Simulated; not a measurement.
# K2Ru2O8H4, a composed functional: a self-consistent calculation at fixed positions

Program: an electronic-structure code (development build), plane waves with its own PAW datasets. The cell is a known structure type with other elements put in, at an estimated volume. It was generated, and needn't be a real material.

## Input

Lengths are in Å, energies in eV and positions fractional. Keys for the starting density, mixing and convergence are left out.

```yaml
crystal:
  lattice:
    - [-3.68185, 3.68185, 3.453903]
    - [3.68185, -3.68185, 3.453903]
    - [3.68185, 3.68185, -3.453903]
  atoms:
    - { symbol: K, position: [0.5, 0.5, 0.0] }
    - { symbol: K, position: [0.25, 0.75, 0.5] }
    - { symbol: Ru, position: [0.0, 0.0, 0.0] }
    - { symbol: Ru, position: [0.75, 0.25, 0.5] }
    - { symbol: O, position: [0.22, 0.283, 0.225] }
    - { symbol: O, position: [0.717, 0.942, 0.937] }
    - { symbol: O, position: [0.058, 0.995, 0.775] }
    - { symbol: O, position: [0.005, 0.78, 0.063] }
    - { symbol: O, position: [0.53, 0.255, 0.563] }
    - { symbol: O, position: [0.033, 0.47, 0.725] }
    - { symbol: O, position: [0.692, 0.967, 0.437] }
    - { symbol: O, position: [0.745, 0.308, 0.275] }
    - { symbol: H, position: [0.375, 0.27, 0.395] }
    - { symbol: H, position: [0.73, 0.125, 0.105] }
    - { symbol: H, position: [0.875, 0.98, 0.605] }
    - { symbol: H, position: [0.02, 0.625, 0.895] }
kpoints:
  mp_grid: { grid: [4, 4, 4], shift: [0.5, 0.5, 0.5] }
magnetization:
  spin_polarized: false
scf:
  occupations: { method: gaussian, width: 0.0333 }
  lower_state_search: "off"
hamiltonian:
  pseudopotentials: { kind: paw }
  xc: { exchange: rpw86, correlation: pbe }
basis:
  ecutwfc: 420
```

## Result

- Free energy: -19579.7345 eV per cell, -1223.7334 eV per atom (its zero depends on the PAW datasets)
- Energy extrapolated to zero smearing: -19579.7303 eV per cell
- Valence electrons: 102
- k-points at the start of the run: 11
- Spin: not polarised

Electrons near each atom are the smooth valence density's integral over a sphere (radii in Å: K 1.40, Ru 1.40, O 0.95, H 0.66). The spheres may overlap, only waves up to 11 Å⁻¹ are summed, and the values aren't ionic charges.

| Atom | Electrons |
|---|---|
| K 1 | 7.88 |
| K 2 | 7.88 |
| Ru 3 | 20.32 |
| Ru 4 | 20.32 |
| O 5 | 6.18 |
| O 6 | 6.18 |
| O 7 | 6.18 |
| O 8 | 6.18 |
| O 9 | 6.18 |
| O 10 | 6.18 |
| O 11 | 6.18 |
| O 12 | 6.18 |
| H 13 | 0.77 |
| H 14 | 0.77 |
| H 15 | 0.77 |
| H 16 | 0.77 |

Long-wave Fourier components of the smooth valence density, as its integral over the cell times exp(-iG·r), in electrons:

| h k l | d, Å | Re | Im |
|---|---|---|---|
| 0 1 0 | 5.038 | 14.8 | -14.8 |
| 0 1 -1 | 5.038 | 14.8 | 14.8 |
| 1 0 0 | 5.038 | 14.8 | 14.8 |
| 1 0 -1 | 5.038 | 14.8 | -14.8 |
| 1 -1 1 | 3.682 | 38.2 | 0.00 |
| 1 -1 -1 | 3.682 | 38.2 | 0.00 |
| 0 1 1 | 2.973 | 0.75 | 15.8 |
| 0 1 -2 | 2.973 | 15.8 | -0.75 |
| 1 0 1 | 2.973 | 15.8 | -0.75 |
| 1 0 -2 | 2.973 | 0.75 | 15.8 |
| 1 -2 0 | 2.973 | 15.8 | -0.75 |
| 1 -2 1 | 2.973 | 0.75 | 15.8 |
| 2 -1 0 | 2.973 | 0.75 | -15.8 |
| 2 -1 -1 | 2.973 | 15.8 | 0.75 |

This state isn't known to be the ground state.
